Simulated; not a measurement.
# O7Zn2P2, PBE: a self-consistent calculation at fixed positions

Program: an electronic-structure code (development build), plane waves with its own PAW datasets. The cell is disordered. It was generated, and needn't be a real material.

## Input

Lengths are in Å, energies in eV and positions fractional. Keys for the starting density, mixing and convergence are left out.

```yaml
crystal:
  lattice:
    - [5.894074, -0.248329, -0.161907]
    - [-0.876802, 4.5956, 0.005953]
    - [-0.426206, -0.326315, 4.850404]
  atoms:
    - { symbol: O, position: [0.636284, 0.733395, 0.788466] }
    - { symbol: O, position: [0.657324, 0.505036, 0.442712] }
    - { symbol: O, position: [0.424622, 0.044847, 0.585707] }
    - { symbol: O, position: [0.308391, 0.619027, 0.618971] }
    - { symbol: O, position: [0.098716, 0.105843, 0.501265] }
    - { symbol: Zn, position: [0.37979, 0.404406, 0.041715] }
    - { symbol: Zn, position: [0.825308, 0.239695, 0.78125] }
    - { symbol: P, position: [0.005739, 0.495552, 0.280069] }
    - { symbol: P, position: [0.600901, 0.975711, 0.198385] }
    - { symbol: O, position: [0.943009, 0.743357, 0.664327] }
    - { symbol: O, position: [0.193337, 0.895614, 0.967425] }
kpoints:
  mp_grid: { grid: [3, 4, 4], shift: [0.0, 0.0, 0.5] }
magnetization:
  spin_polarized: false
scf:
  occupations: { method: fermi_dirac }
  lower_state_search: "off"
hamiltonian:
  pseudopotentials: { kind: paw }
  xc: pbe
basis:
  ecutwfc: 420
```

## Result

- Free energy: -12094.7614 eV per cell, -1099.5238 eV per atom (its zero depends on the PAW datasets)
- Energy extrapolated to zero smearing: -12094.6466 eV per cell
- Valence electrons: 76
- k-points at the start of the run: 24
- Spin: not polarised

Electrons near each atom are the smooth valence density's integral over a sphere (radii in Å: O 0.95, Zn 1.40, P 1.39). The spheres may overlap, only waves up to 11 Å⁻¹ are summed, and the values aren't ionic charges.

| Atom | Electrons |
|---|---|
| O 1 | 5.34 |
| O 2 | 5.35 |
| O 3 | 5.26 |
| O 4 | 5.28 |
| O 5 | 5.27 |
| Zn 6 | 10.88 |
| Zn 7 | 10.93 |
| P 8 | 3.97 |
| P 9 | 3.92 |
| O 10 | 5.29 |
| O 11 | 5.29 |

Long-wave Fourier components of the smooth valence density, as its integral over the cell times exp(-iG·r), in electrons:

| h k l | d, Å | Re | Im |
|---|---|---|---|
| 1 0 0 | 5.699 | -4.14 | -1.20 |
| 0 0 1 | 4.835 | -2.69 | 16.3 |
| 0 1 0 | 4.542 | -4.05 | -2.62 |
| 1 -1 0 | 4.047 | 3.31 | -0.96 |
| 1 0 -1 | 3.941 | 2.23 | -8.45 |
| 1 0 1 | 3.477 | -11.1 | -0.15 |
| 0 1 -1 | 3.444 | -0.10 | -7.68 |
| 1 1 0 | 3.203 | 8.66 | -2.79 |
| 0 1 1 | 3.192 | -5.62 | 0.79 |
| 1 -1 -1 | 3.137 | 5.79 | 9.61 |
| 1 -1 1 | 3.071 | -0.69 | -2.03 |
| 2 0 0 | 2.850 | -4.05 | 7.39 |
| 1 1 -1 | 2.838 | 0.30 | 3.45 |
| 2 -1 0 | 2.720 | -7.88 | -8.48 |

This state isn't known to be the ground state.
